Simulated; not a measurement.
# La2Au2Ge2, PBE0: a self-consistent calculation at fixed positions

Program: an electronic-structure code (development build), plane waves with its own PAW datasets. The cell is strained, with displaced atoms. It was generated, and needn't be a real material.

## Input

Lengths are in Å, energies in eV and positions fractional. Keys for the starting density, mixing and convergence are left out.

```yaml
crystal:
  lattice:
    - [4.490977, -0.002202, 0.004038]
    - [-2.247395, 3.884867, -0.001143]
    - [0.007386, 0.001851, 8.229964]
  atoms:
    - { symbol: La, position: [0.971016, 0.028892, 0.018538] }
    - { symbol: La, position: [0.960572, 0.925209, 0.515942] }
    - { symbol: Au, position: [0.320862, 0.648688, 0.224173] }
    - { symbol: Au, position: [0.632374, 0.319379, 0.736889] }
    - { symbol: Ge, position: [0.309978, 0.626294, 0.793191] }
    - { symbol: Ge, position: [0.696329, 0.374288, 0.253065] }
kpoints:
  mp_grid: { grid: [3, 3, 1], shift: [0, 0, 0] }
magnetization:
  spin_polarized: false
scf:
  occupations: { method: fermi_dirac }
hamiltonian:
  pseudopotentials: { kind: paw }
  xc: pbe0
basis:
  ecutwfc: 420
```

## Result

The hybrid ran on the mesh above. Its free energy and density were then corrected to a 5×5×3 mesh, by adding the change that a PBE run showed between the two meshes.

- Free energy: -47402.2958 eV per cell, -7900.3826 eV per atom (its zero depends on the PAW datasets)
- Valence electrons: 88
- k-points at the start of the run: 5
- Spin: not polarised

Electrons near each atom are the smooth valence density's integral over a sphere (radii in Å: La 1.40, Au 1.40, Ge 1.40). The spheres may overlap, only waves up to 11 Å⁻¹ are summed, and the values aren't ionic charges.

| Atom | Electrons |
|---|---|
| La 1 | 8.18 |
| La 2 | 8.10 |
| Au 3 | 18.05 |
| Au 4 | 18.01 |
| Ge 5 | 13.05 |
| Ge 6 | 13.13 |

Long-wave Fourier components of the smooth valence density, as the integral over the cell of the density times exp(-iG·r), in electrons:

| h k l | d, Å | Re | Im |
|---|---|---|---|
| 0 0 1 | 8.230 | 4.71 | -0.46 |
| 0 0 2 | 4.115 | -37.2 | -3.43 |
| 1 -1 0 | 3.890 | -10.5 | 0.37 |
| 1 0 0 | 3.886 | -12.2 | 0.32 |
| 0 1 0 | 3.884 | -19.3 | 0.10 |
| 1 -1 1 | 3.518 | 3.45 | 10.1 |
| 1 0 1 | 3.517 | -3.21 | -9.54 |
| 1 -1 -1 | 3.515 | -7.10 | 7.12 |
| 0 1 1 | 3.513 | 5.23 | 4.12 |
| 1 0 -1 | 3.512 | 1.09 | -2.35 |
| 0 1 -1 | 3.512 | -9.59 | -0.64 |
| 1 -1 2 | 2.829 | 20.5 | 1.16 |
| 1 0 2 | 2.828 | 27.2 | 0.86 |
| 0 1 2 | 2.825 | 27.7 | 1.05 |

This state isn't known to be the ground state.
